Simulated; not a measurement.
# SbAu2, r2SCAN: a self-consistent calculation at fixed positions

Program: an electronic-structure code (development build), plane waves with its own PAW datasets. The cell is a known structure type with other elements put in, at an estimated volume. It was generated, and needn't be a real material.

## Input

Lengths are in Å, energies in eV and positions fractional. Keys for the starting density, mixing and convergence are left out.

```yaml
crystal:
  lattice:
    - [0.0, 3.73384, 0.0]
    - [3.73384, 0.0, 0.0]
    - [1.86692, 1.86692, -4.533949]
  atoms:
    - { symbol: Sb, position: [0.0, 0.0, 0.0] }
    - { symbol: Au, position: [0.33, 0.33, 0.34] }
    - { symbol: Au, position: [0.67, 0.67, 0.66] }
kpoints:
  mp_grid: { grid: [5, 5, 4], shift: [0.0, 0.0, 0.0] }
magnetization:
  spin_polarized: false
scf:
  occupations: { method: fermi_dirac, width: 0.016 }
  lower_state_search: "off"
hamiltonian:
  pseudopotentials: { kind: paw }
  xc: r2scan
basis:
  ecutwfc: 500
```

## Result

- Free energy: -32825.6453 eV per cell, -10941.8818 eV per atom (its zero depends on the PAW datasets)
- Energy extrapolated to zero smearing: -32825.6448 eV per cell
- Valence electrons: 53
- k-points at the start of the run: 33
- Spin: not polarised

Electrons near each atom are the smooth valence density's integral over a sphere (radii in Å: Sb 1.40, Au 1.40). The spheres may overlap, only waves up to 11 Å⁻¹ are summed, and the values aren't ionic charges.

| Atom | Electrons |
|---|---|
| Sb 1 | 12.96 |
| Au 2 | 17.78 |
| Au 3 | 17.78 |

Long-wave Fourier components of the smooth valence density, as its integral over the cell times exp(-iG·r), in electrons:

| h k l | d, Å | Re | Im |
|---|---|---|---|
| 0 0 1 | 4.534 | -4.80 | 0.00 |
| 0 1 0 | 3.453 | -2.81 | 0.00 |
| 0 1 1 | 3.453 | -2.82 | 0.00 |
| 1 0 0 | 3.453 | -2.81 | 0.00 |
| 1 0 1 | 3.453 | -2.82 | 0.00 |
| 1 1 1 | 2.640 | 28.5 | 0.00 |
| 1 -1 0 | 2.640 | 28.6 | 0.00 |
| 0 1 2 | 2.349 | 24.9 | 0.00 |
| 0 1 -1 | 2.349 | 24.9 | 0.00 |
| 1 0 2 | 2.349 | 24.9 | 0.00 |
| 1 0 -1 | 2.349 | 24.9 | 0.00 |
| 1 1 0 | 2.282 | -2.46 | 0.00 |
| 1 1 2 | 2.282 | -2.45 | 0.00 |
| 1 -1 1 | 2.282 | -2.44 | 0.00 |

This state isn't known to be the ground state.
